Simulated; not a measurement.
# Bi2Cl4Cu2S2, PBE: a self-consistent calculation at fixed positions

Program: an electronic-structure code (development build), plane waves with its own PAW datasets. The cell is strained, with displaced atoms. It was generated, and needn't be a real material.

## Input

Lengths are in Å, energies in eV and positions fractional. Keys for the starting density, mixing and convergence are left out.

```yaml
crystal:
  lattice:
    - [4.03532, 0.107864, -0.039302]
    - [1.84392, -6.243393, -0.133385]
    - [0.085131, -0.152944, -8.835144]
  atoms:
    - { symbol: Bi, position: [0.299588, 0.385461, 0.75469] }
    - { symbol: Bi, position: [0.717877, 0.598278, 0.250603] }
    - { symbol: Cl, position: [0.33971, 0.305371, 0.433691] }
    - { symbol: Cl, position: [0.666824, 0.700044, 0.929165] }
    - { symbol: Cl, position: [0.644169, 0.705792, 0.552348] }
    - { symbol: Cl, position: [0.3466, 0.291695, 0.063507] }
    - { symbol: Cu, position: [0.007862, 0.998922, 0.496681] }
    - { symbol: Cu, position: [0.990579, 0.005071, 0.993227] }
    - { symbol: S, position: [0.972428, 0.1168, 0.756237] }
    - { symbol: S, position: [0.049652, 0.86581, 0.251445] }
kpoints:
  mp_grid: { grid: [5, 3, 2], shift: [0.5, 0.0, 0.5] }
magnetization:
  spin_polarized: false
scf:
  occupations: { method: fermi_dirac }
  lower_state_search: "off"
hamiltonian:
  pseudopotentials: { kind: paw }
  xc: pbe
basis:
  ecutwfc: 420
```

## Result

- Free energy: -44170.6922 eV per cell, -4417.0692 eV per atom (its zero depends on the PAW datasets)
- Energy extrapolated to zero smearing: -44170.6855 eV per cell
- Valence electrons: 108
- k-points at the start of the run: 15
- Spin: not polarised

Electrons near each atom are the smooth valence density's integral over a sphere (radii in Å: Bi 1.40, Cl 1.28, Cu 1.40, S 1.32). The spheres may overlap, only waves up to 11 Å⁻¹ are summed, and the values aren't ionic charges.

| Atom | Electrons |
|---|---|
| Bi 1 | 12.63 |
| Bi 2 | 12.62 |
| Cl 3 | 6.18 |
| Cl 4 | 6.17 |
| Cl 5 | 6.18 |
| Cl 6 | 6.18 |
| Cu 7 | 18.24 |
| Cu 8 | 18.41 |
| S 9 | 5.46 |
| S 10 | 5.40 |

Long-wave Fourier components of the smooth valence density, as its integral over the cell times exp(-iG·r), in electrons:

| h k l | d, Å | Re | Im |
|---|---|---|---|
| 0 0 1 | 8.829 | 0.28 | 0.13 |
| 0 1 0 | 6.287 | 15.7 | -0.99 |
| 0 1 1 | 5.211 | 12.7 | 0.03 |
| 0 1 -1 | 5.036 | -12.2 | -3.03 |
| 0 0 2 | 4.415 | 18.0 | 4.22 |
| 1 0 0 | 3.901 | 23.8 | -0.13 |
| 1 1 0 | 3.778 | 18.8 | -0.30 |
| 0 1 2 | 3.676 | 37.4 | 1.49 |
| 1 0 1 | 3.580 | 10.9 | 1.26 |
| 1 0 -1 | 3.556 | -10.0 | 2.09 |
| 0 1 -2 | 3.553 | 37.3 | -0.87 |
| 1 1 1 | 3.512 | -8.37 | 2.01 |
| 1 1 -1 | 3.436 | 7.57 | 1.13 |
| 0 2 0 | 3.144 | 21.1 | -0.28 |

This state isn't known to be the ground state.
